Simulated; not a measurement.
# Ni2O8S2, a composed functional: a self-consistent calculation at fixed positions

Program: an electronic-structure code (development build), plane waves with its own PAW datasets. The cell is a slab in vacuum. It was generated, and needn't be a real material.

## Input

Lengths are in Å, energies in eV and positions fractional. Keys for the starting density, mixing and convergence are left out.

```yaml
crystal:
  lattice:
    - [4.645544, 0.0, 0.0]
    - [-1.905213, -7.489855, 0.0]
    - [0.0, 0.0, 20.01411119]
  atoms:
    - { symbol: Ni, position: [0.776705, 0.255853, 0.55890176] }
    - { symbol: Ni, position: [0.911765, 0.609892, 0.47163014] }
    - { symbol: O, position: [0.731274, 0.041898, 0.42470035] }
    - { symbol: O, position: [0.228444, 0.54295, 0.42492566] }
    - { symbol: O, position: [0.080707, 0.166011, 0.51710081] }
    - { symbol: O, position: [0.581241, 0.674074, 0.51948635] }
    - { symbol: S, position: [0.399695, 0.544913, 0.57529965] }
    - { symbol: S, position: [0.155359, 0.979708, 0.54227568] }
    - { symbol: O, position: [0.698269, 0.352058, 0.46528693] }
    - { symbol: O, position: [0.124046, 0.862031, 0.47686479] }
    - { symbol: O, position: [0.477932, 0.016413, 0.56613972] }
    - { symbol: O, position: [0.043011, 0.507681, 0.55298182] }
kpoints:
  mp_grid: { grid: [4, 3, 1], shift: [0.0, 0.0, 0.0] }
magnetization:
  spin_polarized: false
scf:
  occupations: { method: methfessel_paxton, width: 0.0409 }
  lower_state_search: "off"
hamiltonian:
  pseudopotentials: { kind: paw }
  xc:
    exchange: { pbe: { weight: 1.0, kappa: 0.484, mu: 0.1892 } }
    correlation: { pbe: { weight: 1.0, beta: 0.0319 } }
efield:
  axis: 3
  dipole_correction: true
  amplitude: -0.068
basis:
  ecutwfc: 420
```

## Result

- Free energy: -17966.4333 eV per cell, -1497.2028 eV per atom (its zero depends on the PAW datasets)
- Energy extrapolated to zero smearing: -17966.4318 eV per cell
- Valence electrons: 96
- k-points at the start of the run: 7
- Spin: not polarised

Electrons near each atom are the smooth valence density's integral over a sphere (radii in Å: Ni 1.38, O 0.95, S 1.32). The spheres may overlap, only waves up to 11 Å⁻¹ are summed, and the values aren't ionic charges.

| Atom | Electrons |
|---|---|
| Ni 1 | 17.53 |
| Ni 2 | 17.90 |
| O 3 | 5.05 |
| O 4 | 5.24 |
| O 5 | 5.66 |
| O 6 | 5.69 |
| S 7 | 6.20 |
| S 8 | 7.44 |
| O 9 | 5.28 |
| O 10 | 5.73 |
| O 11 | 5.79 |
| O 12 | 5.68 |

Long-wave Fourier components of the smooth valence density, as its integral over the cell times exp(-iG·r), in electrons:

| h k l | d, Å | Re | Im |
|---|---|---|---|
| 0 0 1 | 20.014 | -90.3 | 5.48 |
| 0 0 2 | 10.007 | 74.6 | -9.67 |
| 0 1 0 | 7.490 | -12.9 | -4.49 |
| 0 1 1 | 7.015 | 19.1 | 5.43 |
| 0 1 -1 | 7.015 | 5.57 | 1.80 |
| 0 0 3 | 6.671 | -52.6 | 11.7 |
| 0 1 2 | 5.996 | -23.6 | -4.89 |
| 0 1 -2 | 5.996 | 1.78 | 2.57 |
| 0 0 4 | 5.003 | 29.0 | -11.3 |
| 0 1 3 | 4.982 | 25.8 | 3.27 |
| 0 1 -3 | 4.982 | -8.05 | -8.14 |
| 1 0 0 | 4.502 | 16.6 | 17.0 |
| 1 0 1 | 4.392 | -17.7 | -19.2 |
| 1 0 -1 | 4.392 | -15.6 | -13.3 |

This state isn't known to be the ground state.
